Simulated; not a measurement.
# Na4HgP2, r2SCAN with spin-orbit coupling: a self-consistent calculation at fixed positions

Program: an electronic-structure code (development build), plane waves with its own PAW datasets. The cell matches entry 7222946 of the Crystallography Open Database, at 1.038 times its volume per atom.

## Input

Lengths are in Å, energies in eV and positions fractional. Keys for the starting density, mixing and convergence are left out.

```yaml
crystal:
  lattice:
    - [5.071203, 0.0, 0.0]
    - [-2.535602, 4.391796, 0.0]
    - [0.0, -2.92786, 8.589381]
  atoms:
    - { symbol: Na, position: [0.2075, 0.415, 0.6225] }
    - { symbol: Na, position: [0.7925, 0.585, 0.3775] }
    - { symbol: Hg, position: [0.0, 0.0, 0.0] }
    - { symbol: P, position: [0.0933, 0.1866, 0.2799] }
    - { symbol: P, position: [0.9067, 0.8134, 0.7201] }
    - { symbol: Na, position: [0.4019, 0.8038, 0.2057] }
    - { symbol: Na, position: [0.5981, 0.1962, 0.7943] }
kpoints:
  mp_grid: { grid: [4, 4, 2], shift: [0.0, 0.0, 0.0] }
magnetization:
  noncollinear: true
  spin_orbit: true
scf:
  occupations: { method: cold, width: 0.1149 }
hamiltonian:
  pseudopotentials: { kind: paw_fr }
  xc: r2scan
basis:
  ecutwfc: 500
```

## Result

- Free energy: -21278.3128 eV per cell, -3039.7590 eV per atom (its zero depends on the PAW datasets)
- Energy extrapolated to zero smearing: -21278.3128 eV per cell
- Valence electrons: 66
- k-points at the start of the run: 14
- Spin: spinor wavefunctions, with every site's spin moment under 0.01 μB

Electrons near each atom are the smooth valence density's integral over a sphere (radii in Å: Na 1.40, Hg 1.40, P 1.39). The spheres may overlap, only waves up to 11 Å⁻¹ are summed, and the values aren't ionic charges.

| Atom | Electrons |
|---|---|
| Na 1 | 8.24 |
| Na 2 | 8.24 |
| Hg 3 | 18.73 |
| P 4 | 4.44 |
| P 5 | 4.44 |
| Na 6 | 8.24 |
| Na 7 | 8.24 |

Long-wave Fourier components of the smooth valence density, as its integral over the cell times exp(-iG·r), in electrons:

| h k l | d, Å | Re | Im |
|---|---|---|---|
| 0 0 1 | 8.589 | 9.45 | 0.00 |
| 0 1 -1 | 4.329 | 12.9 | 0.00 |
| 1 0 0 | 4.329 | 12.9 | 0.00 |
| 1 -1 0 | 4.329 | 12.9 | 0.00 |
| 0 0 2 | 4.295 | -2.92 | 0.00 |
| 0 1 0 | 4.157 | 9.97 | 0.00 |
| 1 0 -1 | 4.157 | 9.97 | 0.00 |
| 1 -1 1 | 4.157 | 9.97 | 0.00 |
| 0 1 -2 | 3.629 | 6.43 | 0.00 |
| 1 0 1 | 3.629 | 6.43 | 0.00 |
| 1 -1 -1 | 3.629 | 6.43 | 0.00 |
| 0 1 1 | 3.343 | 36.4 | 0.00 |
| 1 0 -2 | 3.343 | 36.4 | 0.00 |
| 1 -1 2 | 3.343 | 36.4 | 0.00 |

This state isn't known to be the ground state.
